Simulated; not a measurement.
# Ru2Co2Na4, a composed functional: a self-consistent calculation at fixed positions

Program: an electronic-structure code (development build), plane waves with its own PAW datasets. The cell is a known structure type with other elements put in, at an estimated volume. It was generated, and needn't be a real material.

## Input

Lengths are in Å, energies in eV and positions fractional. Keys for the starting density, mixing and convergence are left out.

```yaml
crystal:
  lattice:
    - [4.382088, 3.537153, 0.0]
    - [4.382088, -3.537153, 0.0]
    - [0.0, 0.0, -5.24409]
  atoms:
    - { symbol: Ru, position: [0.76858, 0.23142, 0.75] }
    - { symbol: Ru, position: [0.23142, 0.76858, 0.25] }
    - { symbol: Co, position: [0.5, 0.5, 0.0] }
    - { symbol: Co, position: [0.5, 0.5, 0.5] }
    - { symbol: Na, position: [0.31534, 0.03424, 0.75] }
    - { symbol: Na, position: [0.68466, 0.96576, 0.25] }
    - { symbol: Na, position: [0.03424, 0.31534, 0.25] }
    - { symbol: Na, position: [0.96576, 0.68466, 0.75] }
kpoints:
  mp_grid: { grid: [3, 3, 4], shift: [0.0, 0.0, 0.5] }
magnetization:
  spin_polarized: false
scf:
  occupations: { method: fermi_dirac, width: 0.1087 }
  lower_state_search: "off"
hamiltonian:
  pseudopotentials: { kind: paw }
  xc: { exchange: rpbe, correlation: none }
basis:
  ecutwfc: 420
```

## Result

- Free energy: -27746.9172 eV per cell, -3468.3647 eV per atom (its zero depends on the PAW datasets)
- Energy extrapolated to zero smearing: -27746.6247 eV per cell
- Valence electrons: 102
- k-points at the start of the run: 8
- Spin: not polarised

Electrons near each atom are the smooth valence density's integral over a sphere (radii in Å: Ru 1.40, Co 1.39, Na 1.40). The spheres may overlap, only waves up to 11 Å⁻¹ are summed, and the values aren't ionic charges.

| Atom | Electrons |
|---|---|
| Ru 1 | 15.05 |
| Ru 2 | 15.05 |
| Co 3 | 16.66 |
| Co 4 | 16.66 |
| Na 5 | 8.36 |
| Na 6 | 8.36 |
| Na 7 | 8.36 |
| Na 8 | 8.36 |

Long-wave Fourier components of the smooth valence density, as its integral over the cell times exp(-iG·r), in electrons:

| h k l | d, Å | Re | Im |
|---|---|---|---|
| 0 1 0 | 5.505 | -18.5 | 0.00 |
| 1 0 0 | 5.505 | -18.5 | 0.00 |
| 1 1 0 | 4.382 | 36.3 | 0.00 |
| 0 1 1 | 3.797 | 12.7 | 0.00 |
| 0 1 -1 | 3.797 | -12.7 | 0.00 |
| 1 0 1 | 3.797 | -12.7 | 0.00 |
| 1 0 -1 | 3.797 | 12.7 | 0.00 |
| 1 -1 1 | 2.932 | 21.5 | 0.00 |
| 1 -1 -1 | 2.932 | -21.5 | 0.00 |
| 0 2 0 | 2.752 | 9.54 | 0.00 |
| 2 0 0 | 2.752 | 9.54 | 0.00 |
| 1 2 0 | 2.700 | -37.5 | 0.00 |
| 2 1 0 | 2.700 | -37.5 | 0.00 |
| 0 0 2 | 2.622 | -18.7 | 0.00 |

This state isn't known to be the ground state.
